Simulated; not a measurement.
# Rb4S2, a composed functional: a self-consistent calculation at fixed positions

Program: an electronic-structure code (development build), plane waves with its own PAW datasets. The cell is a known structure type with other elements put in, at an estimated volume. It was generated, and needn't be a real material.

## Input

Lengths are in Å, energies in eV and positions fractional. Keys for the starting density, mixing and convergence are left out.

```yaml
crystal:
  lattice:
    - [3.118412, 5.401245, 0.0]
    - [-3.118412, 5.401245, 0.0]
    - [0.0, 0.0, 8.601173]
  atoms:
    - { symbol: Rb, position: [0.0, 0.0, 0.0] }
    - { symbol: Rb, position: [0.0, 0.0, 0.5] }
    - { symbol: S, position: [0.3333, 0.3334, 0.25] }
    - { symbol: S, position: [0.6666, 0.6667, 0.75] }
    - { symbol: Rb, position: [0.6667, 0.6666, 0.25] }
    - { symbol: Rb, position: [0.3334, 0.3333, 0.75] }
kpoints:
  mp_grid: { grid: [4, 4, 2], shift: [0.0, 0.0, 0.5] }
magnetization:
  spin_polarized: false
scf:
  occupations: { method: gaussian, width: 0.0107 }
  lower_state_search: "off"
hamiltonian:
  pseudopotentials: { kind: paw }
  xc:
    exchange: { pbe: { weight: 1.0, kappa: 0.464, mu: 0.1849 } }
    correlation: lda
basis:
  ecutwfc: 420
```

## Result

- Free energy: -14954.3125 eV per cell, -2492.3854 eV per atom (its zero depends on the PAW datasets)
- Energy extrapolated to zero smearing: -14954.3125 eV per cell
- Valence electrons: 48
- k-points at the start of the run: 7
- Spin: not polarised

Electrons near each atom are the smooth valence density's integral over a sphere (radii in Å: Rb 1.40, S 1.32). The spheres may overlap, only waves up to 11 Å⁻¹ are summed, and the values aren't ionic charges.

| Atom | Electrons |
|---|---|
| Rb 1 | 7.42 |
| Rb 2 | 7.42 |
| S 3 | 5.10 |
| S 4 | 5.10 |
| Rb 5 | 7.43 |
| Rb 6 | 7.43 |

Long-wave Fourier components of the smooth valence density, as its integral over the cell times exp(-iG·r), in electrons:

| h k l | d, Å | Re | Im |
|---|---|---|---|
| 1 0 0 | 5.401 | 1.47 | 0.00 |
| 0 1 0 | 5.401 | 1.47 | 0.00 |
| 1 1 0 | 5.401 | 1.48 | 0.00 |
| 1 0 1 | 4.574 | 2.70 | -0.01 |
| 1 0 -1 | 4.574 | -2.70 | 0.01 |
| 0 1 1 | 4.574 | 2.70 | 0.01 |
| 0 1 -1 | 4.574 | -2.70 | -0.01 |
| 1 1 1 | 4.574 | -2.70 | 0.00 |
| 1 1 -1 | 4.574 | 2.70 | 0.00 |
| 0 0 2 | 4.301 | -8.62 | 0.00 |
| 1 0 2 | 3.364 | 17.5 | 0.00 |
| 1 0 -2 | 3.364 | 17.5 | 0.00 |
| 0 1 2 | 3.364 | 17.5 | 0.00 |
| 0 1 -2 | 3.364 | 17.5 | 0.00 |

This state isn't known to be the ground state.
